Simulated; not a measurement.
# As2Au2Na4, PBE: a self-consistent calculation at fixed positions

Program: an electronic-structure code (development build), plane waves with its own PAW datasets. The cell is a known structure type with other elements put in, then strained and with its atoms displaced. It was generated, and needn't be a real material.

## Input

Lengths are in Å, energies in eV and positions fractional. Keys for the starting density, mixing and convergence are left out.

```yaml
crystal:
  lattice:
    - [4.561287, 3.639445, -0.032882]
    - [4.586842, -3.670803, -0.022769]
    - [0.035032, 0.007812, -5.612056]
  atoms:
    - { symbol: As, position: [0.188431, 0.798735, 0.763768] }
    - { symbol: As, position: [0.774265, 0.184542, 0.224521] }
    - { symbol: Au, position: [0.494687, 0.480189, 0.004867] }
    - { symbol: Au, position: [0.475806, 0.488298, 0.513627] }
    - { symbol: Na, position: [0.643967, 0.003999, 0.762431] }
    - { symbol: Na, position: [0.313087, 0.013558, 0.25068] }
    - { symbol: Na, position: [0.977657, 0.637964, 0.274686] }
    - { symbol: Na, position: [0.030859, 0.336332, 0.762172] }
kpoints:
  mp_grid: { grid: [3, 3, 3], shift: [0.0, 0.5, 0.0] }
magnetization:
  spin_polarized: false
scf:
  occupations: { method: cold, width: 0.1415 }
  lower_state_search: "off"
hamiltonian:
  pseudopotentials: { kind: paw }
  xc: pbe
basis:
  ecutwfc: 420
```

## Result

- Free energy: -41960.1991 eV per cell, -5245.0249 eV per atom (its zero depends on the PAW datasets)
- Energy extrapolated to zero smearing: -41960.2000 eV per cell
- Valence electrons: 104
- k-points at the start of the run: 14
- Spin: not polarised

Electrons near each atom are the smooth valence density's integral over a sphere (radii in Å: As 1.40, Au 1.40, Na 1.40). The spheres may overlap, only waves up to 11 Å⁻¹ are summed, and the values aren't ionic charges.

| Atom | Electrons |
|---|---|
| As 1 | 14.01 |
| As 2 | 14.06 |
| Au 3 | 17.92 |
| Au 4 | 17.84 |
| Na 5 | 8.28 |
| Na 6 | 8.25 |
| Na 7 | 8.24 |
| Na 8 | 8.26 |

Long-wave Fourier components of the smooth valence density, as the integral over the cell of the density times exp(-iG·r), in electrons:

| h k l | d, Å | Re | Im |
|---|---|---|---|
| 0 1 0 | 5.730 | -16.8 | -4.40 |
| 1 0 0 | 5.691 | -18.0 | -3.74 |
| 0 0 1 | 5.612 | 3.29 | 1.08 |
| 1 1 0 | 4.574 | 35.6 | 8.82 |
| 0 1 1 | 4.020 | -8.51 | -3.84 |
| 1 0 1 | 4.016 | 12.1 | 3.05 |
| 0 1 -1 | 3.998 | 12.6 | -1.86 |
| 1 0 -1 | 3.976 | -12.9 | 2.63 |
| 1 -1 0 | 3.655 | -4.29 | -2.00 |
| 1 1 1 | 3.567 | 2.66 | -0.33 |
| 1 1 -1 | 3.524 | 3.33 | -1.68 |
| 1 -1 1 | 3.067 | -13.5 | 0.46 |
| 1 -1 -1 | 3.059 | 9.48 | -0.34 |
| 0 2 0 | 2.865 | 16.3 | 0.79 |

This state isn't known to be the ground state.
